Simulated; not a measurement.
# Li2PbSi, PBE: a self-consistent calculation at fixed positions

Program: an electronic-structure code (development build), plane waves with its own PAW datasets. The cell is a known structure type with other elements put in, then strained and with its atoms displaced. It was generated, and needn't be a real material.

## Input

Lengths are in Å, energies in eV and positions fractional. Keys for the starting density, mixing and convergence are left out.

```yaml
crystal:
  lattice:
    - [-0.087056, 3.387602, 3.267298]
    - [3.282621, -0.076996, 3.257239]
    - [3.250092, 3.345013, -0.044467]
  atoms:
    - { symbol: Li, position: [0.150223, 0.36963, 0.21932] }
    - { symbol: Pb, position: [0.988598, 0.017247, 0.041902] }
    - { symbol: Si, position: [0.724372, 0.804488, 0.81411] }
    - { symbol: Li, position: [0.46347, 0.434563, 0.539089] }
kpoints:
  mp_grid: { grid: [5, 5, 5], shift: [0.5, 0.5, 0.5] }
magnetization:
  spin_polarized: false
scf:
  occupations: { method: gaussian, width: 0.2279 }
  lower_state_search: "off"
hamiltonian:
  pseudopotentials: { kind: paw }
  xc: pbe
basis:
  ecutwfc: 420
```

## Result

- Free energy: -12950.9077 eV per cell, -3237.7269 eV per atom (its zero depends on the PAW datasets)
- Energy extrapolated to zero smearing: -12950.8911 eV per cell
- Valence electrons: 24
- k-points at the start of the run: 63
- Spin: not polarised

Electrons near each atom are the smooth valence density's integral over a sphere (radii in Å: Li 1.40, Pb 1.40, Si 1.40). The spheres may overlap, only waves up to 11 Å⁻¹ are summed, and the values aren't ionic charges.

| Atom | Electrons |
|---|---|
| Li 1 | 2.81 |
| Pb 2 | 12.19 |
| Si 3 | 3.14 |
| Li 4 | 2.74 |

Long-wave Fourier components of the smooth valence density, as its integral over the cell times exp(-iG·r), in electrons:

| h k l | d, Å | Re | Im |
|---|---|---|---|
| 1 0 0 | 3.900 | 8.27 | 0.38 |
| 0 1 0 | 3.883 | 6.58 | -1.62 |
| 0 0 1 | 3.836 | 8.09 | -2.25 |
| 1 1 1 | 3.767 | 5.66 | -2.98 |
| 1 0 1 | 3.403 | 7.53 | -2.76 |
| 0 1 1 | 3.308 | 6.95 | -0.69 |
| 1 1 0 | 3.284 | 6.48 | 1.35 |
| 1 -1 0 | 2.416 | 7.83 | 2.51 |
| 0 1 -1 | 2.376 | 8.02 | 0.54 |
| 2 1 1 | 2.350 | 8.19 | 0.59 |
| 1 0 -1 | 2.350 | 8.39 | 3.41 |
| 1 1 2 | 2.331 | 7.88 | -2.51 |
| 1 2 1 | 2.311 | 7.35 | -2.18 |
| 1 -1 1 | 2.063 | 4.62 | 0.25 |

This state isn't known to be the ground state.
